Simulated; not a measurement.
# Pt4Hg2Se6, PBE: a self-consistent calculation at fixed positions

Program: an electronic-structure code (development build), plane waves with its own PAW datasets. The cell is a slab in vacuum. It was generated, and needn't be a real material.

## Input

Lengths are in Å, energies in eV and positions fractional. Keys for the starting density, mixing and convergence are left out.

```yaml
crystal:
  lattice:
    - [5.234297, 0.0, 0.0]
    - [-0.012221, -7.66411, 0.0]
    - [0.0, 0.0, 23.37528412]
  atoms:
    - { symbol: Pt, position: [0.946198, 0.990179, 0.63312072] }
    - { symbol: Pt, position: [0.972657, 0.989987, 0.47187294] }
    - { symbol: Pt, position: [0.930013, 0.50077, 0.63044955] }
    - { symbol: Pt, position: [0.965439, 0.49906, 0.47453821] }
    - { symbol: Hg, position: [0.334134, 0.677067, 0.42025629] }
    - { symbol: Hg, position: [0.61554, 0.328163, 0.52086934] }
    - { symbol: Se, position: [0.213477, 0.171924, 0.57308385] }
    - { symbol: Se, position: [0.214292, 0.635859, 0.57079206] }
    - { symbol: Se, position: [0.234372, 0.176991, 0.42760922] }
    - { symbol: Se, position: [0.737237, 0.822515, 0.36687928] }
    - { symbol: Se, position: [0.721358, 0.820493, 0.51346844] }
    - { symbol: Se, position: [0.74028, 0.357092, 0.36930983] }
kpoints:
  mp_grid: { grid: [4, 3, 1], shift: [0.5, 0.5, 0.0] }
magnetization:
  spin_polarized: false
scf:
  occupations: { method: fermi_dirac }
hamiltonian:
  pseudopotentials: { kind: paw }
  xc: pbe
basis:
  ecutwfc: 420
efield:
  axis: 3
  dipole_correction: true
  amplitude: 0.166
```

## Result

- Free energy: -110523.5825 eV per cell, -9210.2985 eV per atom (its zero depends on the PAW datasets)
- Energy extrapolated to zero smearing: -110523.3517 eV per cell
- Valence electrons: 208
- k-points at the start of the run: 6
- Spin: not polarised

Electrons near each atom are the smooth valence density's integral over a sphere (radii in Å: Pt 1.40, Hg 1.40, Se 1.40). The spheres may overlap, only waves up to 11 Å⁻¹ are summed, and the values aren't ionic charges.

| Atom | Electrons |
|---|---|
| Pt 1 | 16.63 |
| Pt 2 | 17.30 |
| Pt 3 | 16.75 |
| Pt 4 | 16.76 |
| Hg 5 | 18.49 |
| Hg 6 | 18.57 |
| Se 7 | 14.79 |
| Se 8 | 14.89 |
| Se 9 | 14.97 |
| Se 10 | 14.64 |
| Se 11 | 15.28 |
| Se 12 | 14.56 |

Long-wave Fourier components of the smooth valence density, as the integral over the cell of the density times exp(-iG·r), in electrons:

| h k l | d, Å | Re | Im |
|---|---|---|---|
| 0 0 1 | 23.375 | -176 | -1.89 |
| 0 0 2 | 11.688 | 100 | 4.37 |
| 0 0 3 | 7.792 | -21.2 | -6.96 |
| 0 1 0 | 7.664 | -9.43 | 2.20 |
| 0 1 1 | 7.283 | 12.9 | 0.35 |
| 0 1 -1 | 7.283 | 3.48 | -1.97 |
| 0 1 2 | 6.409 | -12.6 | -2.92 |
| 0 1 -2 | 6.409 | 2.66 | -1.70 |
| 0 0 4 | 5.844 | -23.4 | 8.21 |
| 0 1 3 | 5.464 | 8.75 | 2.84 |
| 0 1 -3 | 5.464 | -7.01 | 6.79 |
| 1 0 0 | 5.234 | 39.5 | 14.3 |
| 1 0 1 | 5.108 | -21.6 | 13.8 |
| 1 0 -1 | 5.108 | -40.0 | -28.5 |

This state isn't known to be the ground state.
